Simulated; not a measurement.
# CaMgC2O6, PBE: a self-consistent calculation at fixed positions

Program: an electronic-structure code (development build), plane waves with its own PAW datasets. The cell matches entry 9000105 of the Crystallography Open Database, at 1.018 times its volume per atom.

## Input

Lengths are in Å, energies in eV and positions fractional. Keys for the starting density, mixing and convergence are left out.

```yaml
crystal:
  lattice:
    - [2.418594, 4.189124, 0.0]
    - [-2.418594, 4.189124, 0.0]
    - [0.0, -2.792749, 5.369178]
  atoms:
    - { symbol: Ca, position: [0.0, 0.0, 0.0] }
    - { symbol: Mg, position: [0.5, 0.5, 0.5] }
    - { symbol: C, position: [0.2435, 0.2435, 0.7305] }
    - { symbol: C, position: [0.7565, 0.7565, 0.2695] }
    - { symbol: O, position: [0.4814, 0.9719, 0.732] }
    - { symbol: O, position: [0.2787, 0.4814, 0.732] }
    - { symbol: O, position: [0.9719, 0.2787, 0.732] }
    - { symbol: O, position: [0.5186, 0.0281, 0.268] }
    - { symbol: O, position: [0.7213, 0.5186, 0.268] }
    - { symbol: O, position: [0.0281, 0.7213, 0.268] }
kpoints:
  mp_grid: { grid: [5, 5, 4], shift: [0.5, 0.5, 0.5] }
magnetization:
  spin_polarized: false
scf:
  occupations: { method: fermi_dirac, width: 0.1056 }
  lower_state_search: "off"
hamiltonian:
  pseudopotentials: { kind: paw }
  xc: pbe
basis:
  ecutwfc: 420
```

## Result

- Free energy: -7653.3047 eV per cell, -765.3305 eV per atom (its zero depends on the PAW datasets)
- Energy extrapolated to zero smearing: -7653.3047 eV per cell
- Valence electrons: 64
- k-points at the start of the run: 50
- Spin: not polarised

Electrons near each atom are the smooth valence density's integral over a sphere (radii in Å: Ca 1.40, Mg 1.40, C 1.06, O 0.95). The spheres may overlap, only waves up to 11 Å⁻¹ are summed, and the values aren't ionic charges.

| Atom | Electrons |
|---|---|
| Ca 1 | 8.45 |
| Mg 2 | 9.34 |
| C 3 | 6.56 |
| C 4 | 6.56 |
| O 5 | 6.07 |
| O 6 | 6.07 |
| O 7 | 6.07 |
| O 8 | 6.07 |
| O 9 | 6.07 |
| O 10 | 6.07 |

Long-wave Fourier components of the smooth valence density, as its integral over the cell times exp(-iG·r), in electrons:

| h k l | d, Å | Re | Im |
|---|---|---|---|
| 0 0 1 | 5.369 | -5.23 | 0.00 |
| 1 1 -1 | 4.054 | -2.75 | 0.00 |
| 0 1 0 | 4.054 | -2.75 | 0.00 |
| 1 0 0 | 4.054 | -2.75 | 0.00 |
| 1 1 0 | 3.716 | 0.39 | 0.00 |
| 0 1 -1 | 3.716 | 0.39 | 0.00 |
| 1 0 -1 | 3.716 | 0.39 | 0.00 |
| 0 1 1 | 2.903 | 24.5 | 0.00 |
| 1 1 -2 | 2.903 | 24.5 | 0.00 |
| 1 0 1 | 2.903 | 24.5 | 0.00 |
| 0 0 2 | 2.685 | -16.2 | 0.00 |
| 1 1 1 | 2.554 | 2.06 | 0.00 |
| 0 1 -2 | 2.554 | 2.06 | 0.00 |
| 1 0 -2 | 2.554 | 2.06 | 0.00 |

This state isn't known to be the ground state.
